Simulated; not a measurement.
# Se8Cm4, PBE: a self-consistent calculation at fixed positions

Program: an electronic-structure code (development build), plane waves with its own PAW datasets. The cell is disordered. It was generated, and needn't be a real material.

## Input

Lengths are in Å, energies in eV and positions fractional. Keys for the starting density, mixing and convergence are left out.

```yaml
crystal:
  lattice:
    - [7.534937, -0.352171, 0.915471]
    - [0.352855, 5.400949, -1.341179]
    - [-0.19137, 0.612825, 7.341319]
  atoms:
    - { symbol: Se, position: [0.277728, 0.29561, 0.860634] }
    - { symbol: Se, position: [0.835268, 0.91873, 0.557662] }
    - { symbol: Se, position: [0.504896, 0.913376, 0.740691] }
    - { symbol: Se, position: [0.868155, 0.597814, 0.135673] }
    - { symbol: Se, position: [0.20535, 0.855678, 0.96683] }
    - { symbol: Se, position: [0.61253, 0.451329, 0.905967] }
    - { symbol: Se, position: [0.902657, 0.11884, 0.966541] }
    - { symbol: Se, position: [0.042019, 0.120204, 0.297227] }
    - { symbol: Cm, position: [0.967072, 0.45446, 0.676447] }
    - { symbol: Cm, position: [0.213854, 0.630677, 0.317826] }
    - { symbol: Cm, position: [0.604874, 0.470876, 0.446599] }
    - { symbol: Cm, position: [0.556862, 0.947945, 0.151661] }
kpoints:
  mp_grid: { grid: [3, 3, 3], shift: [0.5, 0.5, 0.5] }
magnetization:
  spin_polarized: false
scf:
  occupations: { method: fermi_dirac }
  lower_state_search: "off"
hamiltonian:
  pseudopotentials: { kind: paw }
  xc: pbe
basis:
  ecutwfc: 420
```

## Result

- Free energy: -108517.0073 eV per cell, -9043.0839 eV per atom (its zero depends on the PAW datasets)
- Energy extrapolated to zero smearing: -108515.7498 eV per cell
- Valence electrons: 200
- k-points at the start of the run: 14
- Spin: not polarised

Electrons near each atom are the smooth valence density's integral over a sphere (radii in Å: Se 1.40, Cm 1.40). The spheres may overlap, only waves up to 11 Å⁻¹ are summed, and the values aren't ionic charges.

| Atom | Electrons |
|---|---|
| Se 1 | 14.88 |
| Se 2 | 14.92 |
| Se 3 | 14.90 |
| Se 4 | 14.97 |
| Se 5 | 14.94 |
| Se 6 | 14.91 |
| Se 7 | 14.89 |
| Se 8 | 14.95 |
| Cm 9 | 15.49 |
| Cm 10 | 15.50 |
| Cm 11 | 15.49 |
| Cm 12 | 15.50 |

Long-wave Fourier components of the smooth valence density, as its integral over the cell times exp(-iG·r), in electrons:

| h k l | d, Å | Re | Im |
|---|---|---|---|
| 1 0 0 | 7.567 | 11.3 | 12.7 |
| 0 0 1 | 7.244 | 22.2 | 2.19 |
| 0 1 0 | 5.504 | 0.26 | 5.01 |
| 1 0 1 | 5.485 | -6.00 | -22.7 |
| 1 0 -1 | 5.013 | -1.54 | 1.14 |
| 0 1 -1 | 4.766 | -2.36 | -5.53 |
| 1 1 0 | 4.458 | 2.74 | -14.4 |
| 1 -1 0 | 4.444 | -0.24 | 5.62 |
| 1 -1 1 | 4.139 | -8.99 | -12.2 |
| 0 1 1 | 4.079 | 24.5 | -6.80 |
| 1 1 -1 | 3.934 | -0.79 | 1.68 |
| 2 0 0 | 3.784 | 12.1 | -6.33 |
| 1 1 1 | 3.673 | 3.05 | -26.2 |
| 0 0 2 | 3.622 | 0.58 | 14.0 |

This state isn't known to be the ground state.
